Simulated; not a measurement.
# Zn2Cr4S8, PBE: a self-consistent calculation at fixed positions

Program: an electronic-structure code (development build), plane waves with its own PAW datasets. The cell is strained, with displaced atoms. It was generated, and needn't be a real material.

## Input

Lengths are in Å, energies in eV and positions fractional. Keys for the starting density, mixing and convergence are left out.

```yaml
crystal:
  lattice:
    - [-0.002304, 4.996099, 5.002758]
    - [4.981998, -0.009851, 5.010305]
    - [4.985621, 5.00727, -0.013474]
  atoms:
    - { symbol: Zn, position: [0.013593, 0.989225, 0.999355] }
    - { symbol: Zn, position: [0.241605, 0.252305, 0.254004] }
    - { symbol: Cr, position: [0.620271, 0.632555, 0.617319] }
    - { symbol: Cr, position: [0.123696, 0.628225, 0.623058] }
    - { symbol: Cr, position: [0.625334, 0.632831, 0.124613] }
    - { symbol: Cr, position: [0.626909, 0.131668, 0.618876] }
    - { symbol: S, position: [0.378461, 0.378564, 0.392284] }
    - { symbol: S, position: [0.396547, 0.874186, 0.861966] }
    - { symbol: S, position: [0.382814, 0.385299, 0.848784] }
    - { symbol: S, position: [0.861909, 0.401838, 0.86557] }
    - { symbol: S, position: [0.845341, 0.385212, 0.383341] }
    - { symbol: S, position: [0.865565, 0.858124, 0.868922] }
    - { symbol: S, position: [0.38727, 0.846553, 0.379464] }
    - { symbol: S, position: [0.864648, 0.867291, 0.400622] }
kpoints:
  mp_grid: { grid: [3, 3, 3], shift: [0.5, 0.0, 0.5] }
magnetization:
  spin_polarized: false
scf:
  occupations: { method: fermi_dirac }
  lower_state_search: "off"
hamiltonian:
  pseudopotentials: { kind: paw }
  xc: pbe
basis:
  ecutwfc: 420
```

## Result

- Free energy: -27371.6234 eV per cell, -1955.1160 eV per atom (its zero depends on the PAW datasets)
- Energy extrapolated to zero smearing: -27371.2187 eV per cell
- Valence electrons: 128
- k-points at the start of the run: 14
- Spin: not polarised

Electrons near each atom are the smooth valence density's integral over a sphere (radii in Å: Zn 1.40, Cr 1.40, S 1.32). The spheres may overlap, only waves up to 11 Å⁻¹ are summed, and the values aren't ionic charges.

| Atom | Electrons |
|---|---|
| Zn 1 | 11.52 |
| Zn 2 | 11.50 |
| Cr 3 | 13.43 |
| Cr 4 | 13.42 |
| Cr 5 | 13.43 |
| Cr 6 | 13.43 |
| S 7 | 5.41 |
| S 8 | 5.44 |
| S 9 | 5.41 |
| S 10 | 5.37 |
| S 11 | 5.46 |
| S 12 | 5.44 |
| S 13 | 5.46 |
| S 14 | 5.43 |

Long-wave Fourier components of the smooth valence density, as its integral over the cell times exp(-iG·r), in electrons:

| h k l | d, Å | Re | Im |
|---|---|---|---|
| 0 0 1 | 5.786 | -10.2 | 8.33 |
| 0 1 0 | 5.781 | -8.53 | 10.3 |
| 1 0 0 | 5.769 | -8.63 | 8.05 |
| 1 1 1 | 5.766 | -9.93 | -8.41 |
| 1 1 0 | 5.013 | -0.54 | -0.59 |
| 1 0 1 | 5.007 | 1.39 | -1.10 |
| 0 1 1 | 4.985 | 0.69 | 1.12 |
| 0 1 -1 | 3.550 | 18.4 | 1.09 |
| 1 0 -1 | 3.537 | 18.3 | -0.57 |
| 2 1 1 | 3.535 | 18.3 | -2.12 |
| 1 1 2 | 3.533 | 18.5 | 0.30 |
| 1 2 1 | 3.533 | 18.4 | -0.76 |
| 1 -1 0 | 3.532 | 18.2 | -0.49 |
| 1 1 -1 | 3.026 | 21.2 | -22.2 |

This state isn't known to be the ground state.
